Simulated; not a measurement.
# Cu4Ge2O8, PBE +U: a self-consistent calculation at fixed positions

Program: an electronic-structure code (development build), plane waves with its own PAW datasets. The cell is a known structure type with other elements put in, at an estimated volume. It was generated, and needn't be a real material.

## Input

Lengths are in Å, energies in eV and positions fractional. Keys for the starting density, mixing and convergence are left out.

```yaml
crystal:
  lattice:
    - [0.0, 4.07213421, 4.07213421]
    - [4.07213421, 0.0, 4.07213421]
    - [4.07213421, 4.07213421, 0.0]
  atoms:
    - { symbol: Cu, position: [0.0, 0.0, 0.0], spin: 1.0 }
    - { symbol: Cu, position: [0.5, 0.0, 0.0], spin: 1.0 }
    - { symbol: Cu, position: [0.0, 0.0, 0.5], spin: 1.0 }
    - { symbol: Cu, position: [0.0, 0.5, 0.0], spin: 1.0 }
    - { symbol: Ge, position: [0.625, 0.625, 0.625] }
    - { symbol: Ge, position: [0.375, 0.375, 0.375] }
    - { symbol: O, position: [0.7498, 0.7498, 0.2506] }
    - { symbol: O, position: [0.2502, 0.7494, 0.2502] }
    - { symbol: O, position: [0.7498, 0.7498, 0.7498] }
    - { symbol: O, position: [0.7494, 0.2502, 0.2502] }
    - { symbol: O, position: [0.7498, 0.2506, 0.7498] }
    - { symbol: O, position: [0.2502, 0.2502, 0.7494] }
    - { symbol: O, position: [0.2506, 0.7498, 0.7498] }
    - { symbol: O, position: [0.2502, 0.2502, 0.2502] }
kpoints:
  mp_grid: { grid: [4, 4, 4], shift: [0.0, 0.0, 0.0] }
magnetization:
  spin_polarized: true
scf:
  occupations: { method: gaussian, width: 0.01 }
hamiltonian:
  pseudopotentials: { kind: paw }
  xc: pbe
  hubbard:
    projectors: all-electron-ortho-atomic
    sites: [{ species: Cu, l: d, u: 5.03, j: 0.73 }]
basis:
  ecutwfc: 420
```

## Result

- Free energy: -39618.5523 eV per cell, -2829.8966 eV per atom (its zero depends on the PAW datasets)
- Energy extrapolated to zero smearing: -39618.5523 eV per cell
- Valence electrons: 152
- k-points at the start of the run: 36 (the crystal's symmetry wasn't imposed)
- Spin: collinear
- Total spin moment of the cell: about 4.0 μB

Electrons near each atom are the smooth valence density's integral over a sphere (radii in Å: Cu 1.40, Ge 1.40, O 0.95). The spheres may overlap, only waves up to 11 Å⁻¹ are summed, and the values aren't ionic charges. The spin moments are the program's own, from other spheres that don't overlap.

| Atom | Electrons | Spin moment, μB |
|---|---|---|
| Cu 1 | 18.95 | 0.68 |
| Cu 2 | 18.95 | 0.68 |
| Cu 3 | 18.95 | 0.68 |
| Cu 4 | 18.95 | 0.68 |
| Ge 5 | 14.99 | 0.00 |
| Ge 6 | 14.99 | 0.00 |
| O 7 | 5.81 | 0.14 |
| O 8 | 5.81 | 0.14 |
| O 9 | 5.81 | 0.14 |
| O 10 | 5.81 | 0.14 |
| O 11 | 5.81 | 0.14 |
| O 12 | 5.81 | 0.14 |
| O 13 | 5.81 | 0.14 |
| O 14 | 5.81 | 0.14 |

Long-wave Fourier components of the smooth valence density, as the integral over the cell of the density times exp(-iG·r), in electrons:

| h k l | d, Å | Re | Im |
|---|---|---|---|
| 0 0 1 | 4.702 | 17.1 | 0.00 |
| 0 1 0 | 4.702 | 17.1 | 0.00 |
| 1 0 0 | 4.702 | 17.1 | 0.00 |
| 1 1 1 | 4.702 | -17.1 | 0.00 |
| 0 1 -1 | 2.879 | 18.4 | 0.00 |
| 1 0 -1 | 2.879 | 18.4 | 0.00 |
| 1 1 2 | 2.879 | -18.4 | 0.00 |
| 1 2 1 | 2.879 | -18.4 | 0.00 |
| 1 -1 0 | 2.879 | 18.4 | 0.00 |
| 2 1 1 | 2.879 | -18.4 | 0.00 |
| 0 1 2 | 2.456 | 38.1 | 0.00 |
| 0 2 1 | 2.456 | 38.3 | 0.00 |
| 1 0 2 | 2.456 | 38.3 | 0.00 |
| 1 2 2 | 2.456 | 38.1 | 0.00 |

This state isn't known to be the ground state.
